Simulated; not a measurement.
# Co2, r2SCAN: a self-consistent calculation at fixed positions

Program: an electronic-structure code (development build), plane waves with its own PAW datasets. The system is an isolated atom, molecule or cluster in a periodic box.

## Input

Lengths are in Å, energies in eV and positions fractional. Keys for the starting density, mixing and convergence are left out.

```yaml
crystal:
  lattice:
    - [11.569488, 0.0, 0.0]
    - [0.0, 11.875353, 0.0]
    - [0.0, 0.0, 11.973417]
  atoms:
    - { symbol: Co, position: [0.79286, 0.221297, 0.023145] }
    - { symbol: Co, position: [0.706714, 0.991549, 0.047403] }
kpoints:
  mp_grid: { grid: [1, 1, 1], shift: [0.0, 0.0, 0.0] }
magnetization:
  spin_polarized: false
scf:
  occupations: { method: fermi_dirac, width: 0.0112 }
  lower_state_search: "off"
hamiltonian:
  pseudopotentials: { kind: paw }
  xc: r2scan
basis:
  ecutwfc: 500
```

## Result

- Free energy: -10250.0548 eV per cell, -5125.0274 eV per atom (its zero depends on the PAW datasets)
- Energy extrapolated to zero smearing: -10250.0528 eV per cell
- Valence electrons: 34
- k-points at the start of the run: 1
- Spin: not polarised

Electrons near each atom are the smooth valence density's integral over a sphere (radii in Å: Co 1.39). The spheres may overlap, only waves up to 11 Å⁻¹ are summed, and the values aren't ionic charges.

| Atom | Electrons |
|---|---|
| Co 1 | 15.79 |
| Co 2 | 15.79 |

Long-wave Fourier components of the smooth valence density, as its integral over the cell times exp(-iG·r), in electrons:

| h k l | d, Å | Re | Im |
|---|---|---|---|
| 0 0 1 | 11.973 | 32.3 | -7.27 |
| 0 1 0 | 11.875 | 19.7 | -15.5 |
| 1 0 0 | 11.569 | -0.04 | 31.9 |
| 0 1 1 | 8.432 | 16.4 | -20.2 |
| 0 1 -1 | 8.432 | 20.6 | -9.86 |
| 1 0 1 | 8.320 | 6.94 | 31.0 |
| 1 0 -1 | 8.320 | -6.74 | 29.7 |
| 1 1 0 | 8.287 | 11.1 | 14.1 |
| 1 -1 0 | 8.287 | -18.1 | 22.9 |
| 1 1 1 | 6.814 | 15.1 | 12.3 |
| 1 1 -1 | 6.814 | 6.69 | 14.0 |
| 1 -1 1 | 6.814 | -11.9 | 24.7 |
| 1 -1 -1 | 6.814 | -22.9 | 18.5 |
| 0 0 2 | 5.987 | 27.7 | -13.2 |

A later search on this cell and these settings reached a state 47 meV per atom lower, so the state above isn't the ground state.
